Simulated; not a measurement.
# S8Al4Li3Pt, PBE: a self-consistent calculation at fixed positions

Program: an electronic-structure code (development build), plane waves with its own PAW datasets. The cell is a crystal's, with a point defect. It was generated, and needn't be a real material.

## Input

Lengths are in Å, energies in eV and positions fractional. Keys for the starting density, mixing and convergence are left out.

```yaml
crystal:
  lattice:
    - [6.509647, -0.009624, 0.027809]
    - [-0.011659, 7.90207, -0.049004]
    - [0.02659, -0.038675, 6.253265]
  atoms:
    - { symbol: S, position: [0.053518, 0.111419, 0.62527] }
    - { symbol: S, position: [0.933047, 0.874904, 0.132249] }
    - { symbol: S, position: [0.435268, 0.61706, 0.129639] }
    - { symbol: S, position: [0.551292, 0.379324, 0.629443] }
    - { symbol: S, position: [0.410431, 0.140691, 0.124303] }
    - { symbol: S, position: [0.580948, 0.858553, 0.603738] }
    - { symbol: S, position: [0.09622, 0.635964, 0.602132] }
    - { symbol: S, position: [0.895641, 0.376281, 0.11932] }
    - { symbol: Al, position: [0.080313, 0.130521, 0.99028] }
    - { symbol: Al, position: [0.934183, 0.868993, 0.507167] }
    - { symbol: Al, position: [0.417977, 0.618126, 0.508713] }
    - { symbol: Al, position: [0.568873, 0.377877, 0.00337] }
    - { symbol: Li, position: [0.084224, 0.625659, 0.002034] }
    - { symbol: Li, position: [0.920402, 0.384008, 0.498995] }
    - { symbol: Pt, position: [0.407782, 0.11895, 0.50278] }
    - { symbol: Li, position: [0.589376, 0.89175, 0.009601] }
kpoints:
  mp_grid: { grid: [3, 3, 3], shift: [0.0, 0.5, 0.5] }
magnetization:
  spin_polarized: false
scf:
  occupations: { method: gaussian, width: 0.0214 }
  lower_state_search: "off"
hamiltonian:
  pseudopotentials: { kind: paw }
  xc: pbe
total_charge: -1
basis:
  ecutwfc: 420
```

## Result

- Free energy: -22514.2283 eV per cell, -1407.1393 eV per atom (its zero depends on the PAW datasets)
- Energy extrapolated to zero smearing: -22514.2283 eV per cell
- Valence electrons: 88
- k-points at the start of the run: 14
- Spin: not polarised

Electrons near each atom are the smooth valence density's integral over a sphere (radii in Å: S 1.32, Al 1.40, Li 1.40, Pt 1.40). The spheres may overlap, only waves up to 11 Å⁻¹ are summed, and the values aren't ionic charges.

| Atom | Electrons |
|---|---|
| S 1 | 5.59 |
| S 2 | 5.44 |
| S 3 | 5.49 |
| S 4 | 5.57 |
| S 5 | 5.57 |
| S 6 | 5.52 |
| S 7 | 5.58 |
| S 8 | 5.46 |
| Al 9 | 2.21 |
| Al 10 | 2.47 |
| Al 11 | 2.59 |
| Al 12 | 2.50 |
| Li 13 | 2.92 |
| Li 14 | 2.88 |
| Pt 15 | 17.14 |
| Li 16 | 2.85 |

Long-wave Fourier components of the smooth valence density, as its integral over the cell times exp(-iG·r), in electrons:

| h k l | d, Å | Re | Im |
|---|---|---|---|
| 0 1 0 | 7.902 | 9.70 | -9.01 |
| 1 0 0 | 6.509 | -11.8 | -7.81 |
| 0 0 1 | 6.253 | -14.4 | -0.73 |
| 1 -1 0 | 5.031 | -2.74 | -12.9 |
| 1 1 0 | 5.017 | -11.8 | 2.97 |
| 0 1 -1 | 4.933 | -9.83 | 8.15 |
| 0 1 1 | 4.874 | -9.15 | 9.09 |
| 1 0 1 | 4.529 | 10.5 | 7.35 |
| 1 0 -1 | 4.490 | 9.17 | 7.60 |
| 0 2 0 | 3.951 | 0.93 | -11.2 |
| 1 -1 1 | 3.948 | 2.08 | 11.4 |
| 1 1 -1 | 3.916 | 11.1 | -1.53 |
| 1 1 1 | 3.911 | 10.7 | -0.11 |
| 1 -1 -1 | 3.893 | 3.48 | 10.4 |

This state isn't known to be the ground state.
